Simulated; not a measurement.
# Pr4Ag4, PBE: a self-consistent calculation at fixed positions

Program: an electronic-structure code (development build), plane waves with its own PAW datasets. The cell is a known structure type with other elements put in, at an estimated volume. It was generated, and needn't be a real material.

## Input

Lengths are in Å, energies in eV and positions fractional. Keys for the starting density, mixing and convergence are left out.

```yaml
crystal:
  lattice:
    - [7.95241606, 0.0, 0.0]
    - [0.0, 4.71386233, 0.0]
    - [0.0, 0.0, 6.19213859]
  atoms:
    - { symbol: Pr, position: [0.179, 0.25, 0.135], spin: 2.0 }
    - { symbol: Pr, position: [0.321, 0.75, 0.635], spin: 2.0 }
    - { symbol: Pr, position: [0.679, 0.25, 0.365], spin: 2.0 }
    - { symbol: Pr, position: [0.821, 0.75, 0.865], spin: 2.0 }
    - { symbol: Ag, position: [0.056, 0.25, 0.62], spin: 0.0 }
    - { symbol: Ag, position: [0.444, 0.75, 0.12], spin: 0.0 }
    - { symbol: Ag, position: [0.556, 0.25, 0.88], spin: 0.0 }
    - { symbol: Ag, position: [0.944, 0.75, 0.38], spin: 0.0 }
kpoints:
  mp_grid: { grid: [3, 4, 3], shift: [0.0, 0.5, 0.0] }
magnetization:
  spin_polarized: true
scf:
  occupations: { method: fermi_dirac }
hamiltonian:
  pseudopotentials: { kind: paw }
  xc: pbe
basis:
  ecutwfc: 420
```

## Result

- Free energy: -58102.2227 eV per cell, -7262.7778 eV per atom (its zero depends on the PAW datasets)
- Energy extrapolated to zero smearing: -58101.8273 eV per cell
- Valence electrons: 128
- k-points at the start of the run: 18 (the crystal's symmetry wasn't imposed)
- Spin: collinear
- Total spin moment of the cell: about 10.8 μB

Electrons near each atom are the smooth valence density's integral over a sphere (radii in Å: Pr 1.40, Ag 1.40). The spheres may overlap, only waves up to 11 Å⁻¹ are summed, and the values aren't ionic charges. The spin moments are the program's own, from other spheres that don't overlap.

| Atom | Electrons | Spin moment, μB |
|---|---|---|
| Pr 1 | 10.39 | 2.37 |
| Pr 2 | 10.39 | 2.37 |
| Pr 3 | 10.39 | 2.37 |
| Pr 4 | 10.39 | 2.37 |
| Ag 5 | 18.11 | 0.02 |
| Ag 6 | 18.11 | 0.02 |
| Ag 7 | 18.11 | 0.02 |
| Ag 8 | 18.11 | 0.02 |

Long-wave Fourier components of the smooth valence density, as the integral over the cell of the density times exp(-iG·r), in electrons:

| h k l | d, Å | Re | Im |
|---|---|---|---|
| 1 0 1 | 4.886 | -33.8 | 0.00 |
| 1 0 -1 | 4.886 | -33.8 | 0.00 |
| 2 0 0 | 3.976 | 26.0 | 0.00 |
| 0 1 1 | 3.751 | 17.8 | 0.00 |
| 0 1 -1 | 3.751 | -17.8 | 0.00 |
| 1 1 1 | 3.392 | -1.88 | 0.00 |
| 1 1 -1 | 3.392 | -1.86 | 0.00 |
| 1 -1 1 | 3.392 | 1.86 | 0.00 |
| 1 -1 -1 | 3.392 | 1.88 | 0.00 |
| 2 0 1 | 3.346 | 9.01 | 0.00 |
| 2 0 -1 | 3.346 | -9.01 | 0.00 |
| 0 0 2 | 3.096 | 0.17 | 0.00 |
| 2 1 0 | 3.039 | -50.8 | 0.00 |
| 2 -1 0 | 3.039 | 50.8 | 0.00 |

This state isn't known to be the ground state. An open f shell has many self-consistent states, and a run often ends in a higher one.
